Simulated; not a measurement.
# Lu4Zn4, PBEsol: a self-consistent calculation at fixed positions

Program: an electronic-structure code (development build), plane waves with its own PAW datasets. The cell is strained, with displaced atoms. It was generated, and needn't be a real material.

## Input

Lengths are in Å, energies in eV and positions fractional. Keys for the starting density, mixing and convergence are left out.

```yaml
crystal:
  lattice:
    - [3.569506, 0.029377, -3.519743]
    - [0.03264, 7.233596, -0.026115]
    - [3.628304, 0.003263, 3.57854]
  atoms:
    - { symbol: Lu, position: [0.082525, 0.024731, 0.928746] }
    - { symbol: Lu, position: [0.992802, 0.507806, 0.017291] }
    - { symbol: Lu, position: [0.447845, 0.98138, 0.505192] }
    - { symbol: Lu, position: [0.542552, 0.496299, 0.487612] }
    - { symbol: Zn, position: [0.057035, 0.242779, 0.425645] }
    - { symbol: Zn, position: [0.952106, 0.74535, 0.506891] }
    - { symbol: Zn, position: [0.62754, 0.257546, 0.997248] }
    - { symbol: Zn, position: [0.525955, 0.718789, 0.03091] }
kpoints:
  mp_grid: { grid: [4, 3, 4], shift: [0.5, 0.5, 0.5] }
magnetization:
  spin_polarized: false
scf:
  occupations: { method: fermi_dirac }
  lower_state_search: "off"
hamiltonian:
  pseudopotentials: { kind: paw }
  xc: pbesol
basis:
  ecutwfc: 420
```

## Result

- Free energy: -71569.9724 eV per cell, -8946.2465 eV per atom (its zero depends on the PAW datasets)
- Energy extrapolated to zero smearing: -71569.8761 eV per cell
- Valence electrons: 148
- k-points at the start of the run: 24
- Spin: not polarised

Electrons near each atom are the smooth valence density's integral over a sphere (radii in Å: Lu 1.40, Zn 1.40). The spheres may overlap, only waves up to 11 Å⁻¹ are summed, and the values aren't ionic charges.

| Atom | Electrons |
|---|---|
| Lu 1 | 22.86 |
| Lu 2 | 22.91 |
| Lu 3 | 22.88 |
| Lu 4 | 22.84 |
| Zn 5 | 11.31 |
| Zn 6 | 11.26 |
| Zn 7 | 11.28 |
| Zn 8 | 11.25 |

Long-wave Fourier components of the smooth valence density, as its integral over the cell times exp(-iG·r), in electrons:

| h k l | d, Å | Re | Im |
|---|---|---|---|
| 0 1 0 | 7.233 | -2.93 | -0.48 |
| 0 0 1 | 5.096 | -1.23 | -0.13 |
| 1 0 0 | 5.012 | 1.28 | -2.20 |
| 0 1 1 | 4.168 | -5.94 | 8.05 |
| 0 1 -1 | 4.163 | -2.99 | -18.3 |
| 1 1 0 | 4.142 | -1.55 | -29.4 |
| 1 -1 0 | 4.098 | 1.61 | -17.3 |
| 0 2 0 | 3.617 | 37.6 | -6.46 |
| 1 0 1 | 3.598 | 40.6 | 5.89 |
| 1 0 -1 | 3.549 | 33.7 | -2.08 |
| 1 1 1 | 3.234 | 4.66 | 5.62 |
| 1 -1 1 | 3.210 | -2.71 | 9.43 |
| 1 1 -1 | 3.195 | 7.00 | -8.88 |
| 1 -1 -1 | 3.177 | -18.6 | -0.67 |

This state isn't known to be the ground state.
